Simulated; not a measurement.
# Bi4Y2I2O7, PBE: a self-consistent calculation at fixed positions

Program: an electronic-structure code (development build), plane waves with its own PAW datasets. The cell is a crystal's, with a point defect. It was generated, and needn't be a real material.

## Input

Lengths are in Å, energies in eV and positions fractional. Keys for the starting density, mixing and convergence are left out.

```yaml
crystal:
  lattice:
    - [7.779113, 0.000669, -0.003868]
    - [0.000334, 3.888931, -0.001761]
    - [-0.004739, -0.004317, 9.513659]
  atoms:
    - { symbol: Bi, position: [0.258509, 0.487592, 0.726115] }
    - { symbol: Bi, position: [0.741486, 0.492634, 0.740124] }
    - { symbol: Bi, position: [0.260934, 0.505336, 0.258587] }
    - { symbol: Bi, position: [0.736732, 0.490547, 0.244915] }
    - { symbol: "Y", position: [0.018691, 0.995667, 0.011755] }
    - { symbol: "Y", position: [0.496586, 0.006194, 0.001514] }
    - { symbol: I, position: [0.998437, 0.976208, 0.504287] }
    - { symbol: I, position: [0.511902, 0.045706, 0.492532] }
    - { symbol: O, position: [0.254471, 0.994525, 0.84689] }
    - { symbol: O, position: [0.761811, 0.984699, 0.842289] }
    - { symbol: O, position: [0.991213, 0.493663, 0.869274] }
    - { symbol: O, position: [0.504668, 0.532741, 0.858413] }
    - { symbol: O, position: [0.271189, 0.989422, 0.132861] }
    - { symbol: O, position: [0.00742, 0.492623, 0.156228] }
    - { symbol: O, position: [0.494494, 0.489107, 0.152827] }
kpoints:
  mp_grid: { grid: [3, 5, 2], shift: [0.0, 0.0, 0.5] }
magnetization:
  spin_polarized: false
scf:
  occupations: { method: fermi_dirac }
  lower_state_search: "off"
hamiltonian:
  pseudopotentials: { kind: paw }
  xc: pbe
basis:
  ecutwfc: 420
```

## Result

- Free energy: -76289.2007 eV per cell, -5085.9467 eV per atom (its zero depends on the PAW datasets)
- Energy extrapolated to zero smearing: -76289.1868 eV per cell
- Valence electrons: 158
- k-points at the start of the run: 15
- Spin: not polarised

Electrons near each atom are the smooth valence density's integral over a sphere (radii in Å: Bi 1.40, Y 1.40, I 1.40, O 0.95). The spheres may overlap, only waves up to 11 Å⁻¹ are summed, and the values aren't ionic charges.

| Atom | Electrons |
|---|---|
| Bi 1 | 12.64 |
| Bi 2 | 12.83 |
| Bi 3 | 12.83 |
| Bi 4 | 12.83 |
| Y 5 | 8.87 |
| Y 6 | 8.96 |
| I 7 | 15.12 |
| I 8 | 15.13 |
| O 9 | 5.67 |
| O 10 | 5.69 |
| O 11 | 5.63 |
| O 12 | 5.71 |
| O 13 | 5.75 |
| O 14 | 5.69 |
| O 15 | 5.79 |

Long-wave Fourier components of the smooth valence density, as its integral over the cell times exp(-iG·r), in electrons:

| h k l | d, Å | Re | Im |
|---|---|---|---|
| 0 0 1 | 9.514 | 9.46 | 3.25 |
| 1 0 0 | 7.779 | -3.85 | -5.61 |
| 1 0 -1 | 6.025 | 4.87 | -5.72 |
| 1 0 1 | 6.019 | -5.17 | -2.58 |
| 0 0 2 | 4.757 | -11.4 | 0.47 |
| 1 0 -2 | 4.060 | 8.96 | 1.25 |
| 1 0 2 | 4.056 | -3.00 | -1.59 |
| 2 0 0 | 3.890 | 3.97 | -0.62 |
| 0 1 0 | 3.889 | -6.76 | -1.93 |
| 2 0 -1 | 3.602 | -4.44 | 7.58 |
| 0 1 -1 | 3.601 | -10.2 | -2.35 |
| 2 0 1 | 3.599 | -5.66 | -4.20 |
| 0 1 1 | 3.599 | -11.6 | 7.06 |
| 1 1 0 | 3.479 | 2.85 | -0.53 |

This state isn't known to be the ground state.
